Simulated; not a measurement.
# Mn2As2, PBE +U: a self-consistent calculation at fixed positions

Program: an electronic-structure code (development build), plane waves with its own PAW datasets. The cell is a known structure type with other elements put in, at an estimated volume. It was generated, and needn't be a real material.

## Input

Lengths are in Å, energies in eV and positions fractional. Keys for the starting density, mixing and convergence are left out.

```yaml
crystal:
  lattice:
    - [5.24721242, 2.62360621, 2.62360621]
    - [2.62360621, 5.24721242, 2.62360621]
    - [2.62360621, 2.62360621, 5.24721242]
  atoms:
    - { symbol: Mn, position: [0.0, 0.0, 0.0], spin: 4.0 }
    - { symbol: Mn, position: [0.5, 0.5, 0.5], spin: 4.0 }
    - { symbol: As, position: [0.25, 0.25, 0.25] }
    - { symbol: As, position: [0.75, 0.75, 0.75] }
kpoints:
  mp_grid: { grid: [6, 6, 6], shift: [0.5, 0.5, 0.5] }
magnetization:
  spin_polarized: true
scf:
  occupations: { method: fermi_dirac }
hamiltonian:
  pseudopotentials: { kind: paw }
  xc: pbe
  hubbard:
    projectors: all-electron-ortho-atomic
    sites: [{ species: Mn, l: d, u_eff: 2.76 }]
basis:
  ecutwfc: 420
```

## Result

- Free energy: -17508.1087 eV per cell, -4377.0272 eV per atom (its zero depends on the PAW datasets)
- Energy extrapolated to zero smearing: -17508.0886 eV per cell
- Valence electrons: 60
- k-points at the start of the run: 28
- Spin: collinear
- Total spin moment of the cell: about 8.1 μB

Electrons near each atom are the smooth valence density's integral over a sphere (radii in Å: Mn 1.40, As 1.40). The spheres may overlap, only waves up to 11 Å⁻¹ are summed, and the values aren't ionic charges. The spin moments are the program's own, from other spheres that don't overlap.

| Atom | Electrons | Spin moment, μB |
|---|---|---|
| Mn 1 | 14.14 | 4.09 |
| Mn 2 | 14.14 | 4.09 |
| As 3 | 14.23 | -0.22 |
| As 4 | 14.23 | -0.22 |

Long-wave Fourier components of the smooth valence density, as its integral over the cell times exp(-iG·r), in electrons:

| h k l | d, Å | Re | Im |
|---|---|---|---|
| 0 1 1 | 3.030 | 0.45 | 0.00 |
| 1 0 1 | 3.030 | 0.45 | 0.00 |
| 1 1 0 | 3.030 | 0.45 | 0.00 |
| 2 2 2 | 3.030 | 0.47 | 0.00 |
| 1 1 2 | 2.624 | 37.1 | 0.00 |
| 1 2 1 | 2.624 | 37.1 | 0.00 |
| 2 1 1 | 2.624 | 37.1 | 0.00 |
| 0 1 -1 | 1.855 | 27.1 | 0.00 |
| 1 0 -1 | 1.855 | 27.1 | 0.00 |
| 1 -1 0 | 1.855 | 27.1 | 0.00 |
| 2 3 3 | 1.855 | 27.1 | 0.00 |
| 3 2 3 | 1.855 | 27.1 | 0.00 |
| 3 3 2 | 1.855 | 27.1 | 0.00 |
| 1 2 3 | 1.582 | 0.56 | 0.00 |

This state isn't known to be the ground state.
